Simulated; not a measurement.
# Pt4As4S4, PBEsol with spin-orbit coupling: a self-consistent calculation at fixed positions

Program: an electronic-structure code (development build), plane waves with its own PAW datasets. The cell is a known structure type with other elements put in, then strained and with its atoms displaced. It was generated, and needn't be a real material.

## Input

Lengths are in Å, energies in eV and positions fractional. Keys for the starting density, mixing and convergence are left out.

```yaml
crystal:
  lattice:
    - [5.948395, 0.069304, -0.011546]
    - [0.069304, 6.105659, -0.193435]
    - [-0.011546, -0.193435, 6.279652]
  atoms:
    - { symbol: Pt, position: [0.02196, 0.98864, 0.934129] }
    - { symbol: Pt, position: [0.50791, 0.998135, 0.545683] }
    - { symbol: Pt, position: [0.513132, 0.487252, 0.002842] }
    - { symbol: Pt, position: [0.013997, 0.458697, 0.502028] }
    - { symbol: As, position: [0.613556, 0.608449, 0.618548] }
    - { symbol: As, position: [0.895521, 0.388825, 0.107106] }
    - { symbol: As, position: [0.131005, 0.892195, 0.359682] }
    - { symbol: As, position: [0.397502, 0.137314, 0.871808] }
    - { symbol: S, position: [0.353107, 0.369838, 0.366605] }
    - { symbol: S, position: [0.094526, 0.599943, 0.93382] }
    - { symbol: S, position: [0.885853, 0.140538, 0.593852] }
    - { symbol: S, position: [0.614251, 0.88884, 0.076991] }
kpoints:
  mp_grid: { grid: [3, 3, 3], shift: [0.5, 0.5, 0.0] }
magnetization:
  noncollinear: true
  spin_orbit: true
scf:
  occupations: { method: fermi_dirac, width: 0.0268 }
hamiltonian:
  pseudopotentials: { kind: paw_fr }
  xc: pbesol
basis:
  ecutwfc: 420
```

## Result

- Free energy: -72464.9162 eV per cell, -6038.7430 eV per atom (its zero depends on the PAW datasets)
- Energy extrapolated to zero smearing: -72464.9088 eV per cell
- Valence electrons: 156
- k-points at the start of the run: 14
- Spin: spinor wavefunctions, with every site's spin moment under 0.01 μB

Electrons near each atom are the smooth valence density's integral over a sphere (radii in Å: Pt 1.40, As 1.40, S 1.32). The spheres may overlap, only waves up to 11 Å⁻¹ are summed, and the values aren't ionic charges.

| Atom | Electrons |
|---|---|
| Pt 1 | 16.96 |
| Pt 2 | 17.11 |
| Pt 3 | 17.08 |
| Pt 4 | 17.20 |
| As 5 | 13.90 |
| As 6 | 14.29 |
| As 7 | 13.78 |
| As 8 | 14.47 |
| S 9 | 5.36 |
| S 10 | 5.49 |
| S 11 | 5.53 |
| S 12 | 5.20 |

Long-wave Fourier components of the smooth valence density, as its integral over the cell times exp(-iG·r), in electrons:

| h k l | d, Å | Re | Im |
|---|---|---|---|
| 0 0 1 | 6.270 | 2.18 | 9.62 |
| 0 1 0 | 6.096 | -1.37 | -7.24 |
| 1 0 0 | 5.947 | -0.16 | -2.59 |
| 0 1 -1 | 4.514 | -4.30 | -19.0 |
| 1 0 -1 | 4.321 | 3.39 | 18.0 |
| 1 0 1 | 4.309 | -3.37 | -16.4 |
| 1 1 0 | 4.306 | -2.20 | -18.5 |
| 0 1 1 | 4.240 | -0.62 | -2.72 |
| 1 -1 0 | 4.209 | -0.31 | -15.3 |
| 1 1 -1 | 3.628 | 24.8 | 13.4 |
| 1 -1 1 | 3.563 | 24.4 | 1.16 |
| 1 1 1 | 3.476 | 23.0 | -4.79 |
| 1 -1 -1 | 3.430 | 22.3 | -19.8 |
| 0 0 2 | 3.135 | 44.4 | 1.52 |

This state isn't known to be the ground state.
